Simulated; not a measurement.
# Pd5Au, r2SCAN with spin-orbit coupling: a self-consistent calculation at fixed positions

Program: an electronic-structure code (development build), plane waves with its own PAW datasets. The cell is a known structure type with other elements put in, at an estimated volume. It was generated, and needn't be a real material.

## Input

Lengths are in Å, energies in eV and positions fractional. Keys for the starting density, mixing and convergence are left out.

```yaml
crystal:
  lattice:
    - [5.037301, 0.0, 0.0]
    - [-2.518651, 4.362432, 0.0]
    - [0.0, 0.0, 4.073148]
  atoms:
    - { symbol: Pd, position: [0.5, 0.0, 0.5], spin: 1, spin_axis: [0.0, 0.0, 1.0] }
    - { symbol: Pd, position: [0.5, 0.5, 0.5], spin: 1, spin_axis: [0.0, 0.0, 1.0] }
    - { symbol: Pd, position: [0.0, 0.5, 0.5], spin: 1, spin_axis: [0.0, 0.0, 1.0] }
    - { symbol: Pd, position: [0.3333, 0.6667, 0.0], spin: 1, spin_axis: [0.0, 0.0, 1.0] }
    - { symbol: Pd, position: [0.6666, 0.3333, 0.0], spin: 1, spin_axis: [0.0, 0.0, 1.0] }
    - { symbol: Au, position: [0.0, 0.0, 0.0] }
kpoints:
  mp_grid: { grid: [4, 4, 5], shift: [0.0, 0.0, 0.0] }
magnetization:
  noncollinear: true
  spin_orbit: true
scf:
  occupations: { method: fermi_dirac }
hamiltonian:
  pseudopotentials: { kind: paw_fr }
  xc: r2scan
basis:
  ecutwfc: 500
```

## Result

- Free energy: -48028.0292 eV per cell, -8004.6715 eV per atom (its zero depends on the PAW datasets)
- Energy extrapolated to zero smearing: -48027.9416 eV per cell
- Valence electrons: 109
- k-points at the start of the run: 30
- Spin: spinor wavefunctions, with every site's spin moment under 0.01 μB

Electrons near each atom are the smooth valence density's integral over a sphere (radii in Å: Pd 1.40, Au 1.40). The spheres may overlap, only waves up to 11 Å⁻¹ are summed, and the values aren't ionic charges.

| Atom | Electrons |
|---|---|
| Pd 1 | 17.77 |
| Pd 2 | 17.77 |
| Pd 3 | 17.77 |
| Pd 4 | 17.71 |
| Pd 5 | 17.71 |
| Au 6 | 17.70 |

Long-wave Fourier components of the smooth valence density, as its integral over the cell times exp(-iG·r), in electrons:

| h k l | d, Å | Re | Im |
|---|---|---|---|
| 0 1 0 | 4.362 | -14.0 | 0.00 |
| 1 0 0 | 4.362 | -14.0 | 0.00 |
| 1 -1 0 | 4.362 | -14.0 | 0.00 |
| 0 0 1 | 4.073 | 0.38 | 0.00 |
| 0 1 1 | 2.977 | 11.6 | 0.00 |
| 0 1 -1 | 2.977 | 11.6 | 0.00 |
| 1 0 1 | 2.977 | 11.6 | 0.00 |
| 1 0 -1 | 2.977 | 11.6 | 0.00 |
| 1 -1 1 | 2.977 | 11.6 | 0.00 |
| 1 -1 -1 | 2.977 | 11.6 | 0.00 |
| 1 1 0 | 2.519 | 19.7 | 0.01 |
| 1 -2 0 | 2.519 | 19.7 | 0.01 |
| 2 -1 0 | 2.519 | 19.7 | 0.01 |
| 0 2 0 | 2.181 | 24.9 | 0.00 |

This state isn't known to be the ground state.
